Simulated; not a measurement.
# SbTl2F6, r2SCAN: a self-consistent calculation at fixed positions

Program: an electronic-structure code (development build), plane waves with its own PAW datasets. The cell is a known structure type with other elements put in, then strained and with its atoms displaced. It was generated, and needn't be a real material.

## Input

Lengths are in Å, energies in eV and positions fractional. Keys for the starting density, mixing and convergence are left out.

```yaml
crystal:
  lattice:
    - [-0.017584, 4.243622, 4.263228]
    - [4.238438, 0.00415, 4.241494]
    - [4.252728, 4.236178, -0.01014]
  atoms:
    - { symbol: Sb, position: [0.000837, 0.986706, 0.009807] }
    - { symbol: Tl, position: [0.223885, 0.253274, 0.233428] }
    - { symbol: Tl, position: [0.773685, 0.743123, 0.748388] }
    - { symbol: F, position: [0.806215, 0.232237, 0.17721] }
    - { symbol: F, position: [0.18883, 0.772194, 0.220098] }
    - { symbol: F, position: [0.220095, 0.795431, 0.829915] }
    - { symbol: F, position: [0.808816, 0.20273, 0.794436] }
    - { symbol: F, position: [0.173028, 0.219955, 0.803984] }
    - { symbol: F, position: [0.803931, 0.771871, 0.212471] }
kpoints:
  mp_grid: { grid: [4, 4, 4], shift: [0.0, 0.0, 0.0] }
magnetization:
  spin_polarized: false
scf:
  occupations: { method: tetrahedron }
  lower_state_search: "off"
hamiltonian:
  pseudopotentials: { kind: paw }
  xc: r2scan
basis:
  ecutwfc: 500
```

## Result

- Free energy: -34269.6178 eV per cell, -3807.7353 eV per atom (its zero depends on the PAW datasets)
- Valence electrons: 83
- k-points at the start of the run: 36
- Spin: not polarised

Electrons near each atom are the smooth valence density's integral over a sphere (radii in Å: Sb 1.40, Tl 1.40, F 0.96). The spheres may overlap, only waves up to 11 Å⁻¹ are summed, and the values aren't ionic charges.

| Atom | Electrons |
|---|---|
| Sb 1 | 17.66 |
| Tl 2 | 11.18 |
| Tl 3 | 11.18 |
| F 4 | 6.88 |
| F 5 | 6.95 |
| F 6 | 7.07 |
| F 7 | 6.92 |
| F 8 | 6.93 |
| F 9 | 6.89 |

Long-wave Fourier components of the smooth valence density, as its integral over the cell times exp(-iG·r), in electrons:

| h k l | d, Å | Re | Im |
|---|---|---|---|
| 1 0 0 | 4.925 | 27.9 | 0.10 |
| 0 0 1 | 4.914 | 24.9 | -1.10 |
| 1 1 1 | 4.898 | 21.7 | -0.68 |
| 0 1 0 | 4.892 | 18.2 | 0.98 |
| 1 1 0 | 4.257 | 6.66 | -1.56 |
| 0 1 1 | 4.254 | 7.68 | 0.13 |
| 1 0 1 | 4.238 | 7.15 | -2.49 |
| 1 0 -1 | 3.021 | 17.2 | -0.20 |
| 2 1 1 | 3.008 | 16.1 | -3.15 |
| 1 -1 0 | 3.003 | 14.1 | 0.27 |
| 1 1 2 | 3.001 | 17.5 | 2.87 |
| 0 1 -1 | 2.999 | 13.3 | -2.06 |
| 1 2 1 | 2.998 | 14.5 | 5.10 |
| 2 1 0 | 2.573 | 4.62 | -1.30 |

This state isn't known to be the ground state.
